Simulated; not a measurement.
# Ir3S4Cs2, PBE: a self-consistent calculation at fixed positions

Program: an electronic-structure code (development build), plane waves with its own PAW datasets. The cell is a known structure type with other elements put in, then strained and with its atoms displaced. It was generated, and needn't be a real material.

## Input

Lengths are in Å, energies in eV and positions fractional. Keys for the starting density, mixing and convergence are left out.

```yaml
crystal:
  lattice:
    - [-5.384611, -0.005615, 3.257156]
    - [5.276211, 0.010934, 3.072927]
    - [-0.043838, 6.698522, 3.170701]
  atoms:
    - { symbol: Ir, position: [0.982473, 0.950221, 0.973572] }
    - { symbol: S, position: [0.77036, 0.104993, 0.213506] }
    - { symbol: S, position: [0.284085, 0.96037, 0.762568] }
    - { symbol: S, position: [0.905407, 0.229503, 0.760817] }
    - { symbol: S, position: [0.084441, 0.719873, 0.238385] }
    - { symbol: Ir, position: [0.897474, 0.419383, 0.9827] }
    - { symbol: Ir, position: [0.528907, 0.009986, 0.988785] }
    - { symbol: Cs, position: [0.656474, 0.655668, 0.687665] }
    - { symbol: Cs, position: [0.367397, 0.327182, 0.330838] }
kpoints:
  mp_grid: { grid: [4, 4, 3], shift: [0.5, 0.0, 0.5] }
magnetization:
  spin_polarized: false
scf:
  occupations: { method: cold, width: 0.169 }
  lower_state_search: "off"
hamiltonian:
  pseudopotentials: { kind: paw }
  xc: pbe
basis:
  ecutwfc: 420
```

## Result

- Free energy: -50756.0517 eV per cell, -5639.5613 eV per atom (its zero depends on the PAW datasets)
- Energy extrapolated to zero smearing: -50756.0417 eV per cell
- Valence electrons: 93
- k-points at the start of the run: 24
- Spin: not polarised

Electrons near each atom are the smooth valence density's integral over a sphere (radii in Å: Ir 1.40, S 1.32, Cs 1.40). The spheres may overlap, only waves up to 11 Å⁻¹ are summed, and the values aren't ionic charges.

| Atom | Electrons |
|---|---|
| Ir 1 | 16.12 |
| S 2 | 6.03 |
| S 3 | 5.58 |
| S 4 | 5.92 |
| S 5 | 5.27 |
| Ir 6 | 16.58 |
| Ir 7 | 16.30 |
| Cs 8 | 6.72 |
| Cs 9 | 6.72 |

Long-wave Fourier components of the smooth valence density, as its integral over the cell times exp(-iG·r), in electrons:

| h k l | d, Å | Re | Im |
|---|---|---|---|
| 0 0 1 | 6.696 | 41.3 | 5.62 |
| 1 -1 0 | 5.328 | -11.7 | -4.29 |
| 1 0 0 | 5.107 | 11.2 | 13.3 |
| 1 0 1 | 5.107 | 9.00 | 14.6 |
| 0 1 1 | 4.982 | 14.5 | 0.34 |
| 0 1 0 | 4.971 | 16.4 | -5.27 |
| 1 -1 -1 | 4.176 | -17.5 | -2.87 |
| 1 -1 1 | 4.163 | -17.9 | -0.35 |
| 1 0 -1 | 3.472 | 15.1 | 9.64 |
| 1 0 2 | 3.472 | 10.1 | 12.3 |
| 0 1 2 | 3.435 | 13.9 | 0.15 |
| 0 1 -1 | 3.425 | 16.4 | -5.47 |
| 0 0 2 | 3.348 | 15.5 | 7.19 |
| 1 1 1 | 3.164 | 12.0 | -3.54 |

This state isn't known to be the ground state.
